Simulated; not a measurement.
# K4Sb2As4, r2SCAN: a self-consistent calculation at fixed positions

Program: an electronic-structure code (development build), plane waves with its own PAW datasets. The cell is a known structure type with other elements put in, at an estimated volume. It was generated, and needn't be a real material.

## Input

Lengths are in Å, energies in eV and positions fractional. Keys for the starting density, mixing and convergence are left out.

```yaml
crystal:
  lattice:
    - [0.0, 0.0, 6.829275]
    - [6.873544, -3.666481, 3.414638]
    - [6.873544, 3.666481, -3.414638]
  atoms:
    - { symbol: K, position: [0.3417, 0.0125, 0.6959] }
    - { symbol: K, position: [0.6583, 0.9875, 0.3041] }
    - { symbol: K, position: [0.1583, 0.6959, 0.0125] }
    - { symbol: K, position: [0.8417, 0.3041, 0.9875] }
    - { symbol: Sb, position: [0.25, 0.5, 0.5] }
    - { symbol: Sb, position: [0.75, 0.5, 0.5] }
    - { symbol: As, position: [0.3189, 0.7838, 0.4216] }
    - { symbol: As, position: [0.6811, 0.2162, 0.5784] }
    - { symbol: As, position: [0.1811, 0.4216, 0.7838] }
    - { symbol: As, position: [0.8189, 0.5784, 0.2162] }
kpoints:
  mp_grid: { grid: [4, 3, 3], shift: [0.5, 0.0, 0.0] }
magnetization:
  spin_polarized: false
scf:
  occupations: { method: fermi_dirac, width: 0.0591 }
  lower_state_search: "off"
hamiltonian:
  pseudopotentials: { kind: paw }
  xc: r2scan
basis:
  ecutwfc: 500
```

## Result

- Free energy: -38629.5144 eV per cell, -3862.9514 eV per atom (its zero depends on the PAW datasets)
- Energy extrapolated to zero smearing: -38629.4781 eV per cell
- Valence electrons: 126
- k-points at the start of the run: 12
- Spin: not polarised

Electrons near each atom are the smooth valence density's integral over a sphere (radii in Å: K 1.40, Sb 1.40, As 1.40). The spheres may overlap, only waves up to 11 Å⁻¹ are summed, and the values aren't ionic charges.

| Atom | Electrons |
|---|---|
| K 1 | 7.82 |
| K 2 | 7.82 |
| K 3 | 7.82 |
| K 4 | 7.82 |
| Sb 5 | 13.24 |
| Sb 6 | 13.24 |
| As 7 | 14.11 |
| As 8 | 14.11 |
| As 9 | 14.11 |
| As 10 | 14.11 |

Long-wave Fourier components of the smooth valence density, as its integral over the cell times exp(-iG·r), in electrons:

| h k l | d, Å | Re | Im |
|---|---|---|---|
| 0 1 1 | 6.873 | 33.8 | 0.00 |
| 0 0 1 | 6.470 | -34.3 | 0.00 |
| 0 1 0 | 6.470 | -34.3 | 0.00 |
| 1 0 -2 | 4.042 | -21.4 | 0.00 |
| 1 1 1 | 4.042 | -21.4 | 0.00 |
| 1 2 0 | 4.042 | 21.4 | 0.00 |
| 1 -1 -1 | 4.042 | 21.4 | 0.00 |
| 0 1 2 | 3.886 | -26.0 | 0.00 |
| 0 2 1 | 3.886 | -26.0 | 0.00 |
| 0 1 -1 | 3.667 | -18.6 | 0.00 |
| 0 2 2 | 3.437 | -37.0 | 0.00 |
| 2 1 -1 | 3.415 | 46.9 | 0.00 |
| 0 0 2 | 3.235 | 13.2 | 0.00 |
| 0 2 0 | 3.235 | 13.2 | 0.00 |

This state isn't known to be the ground state.
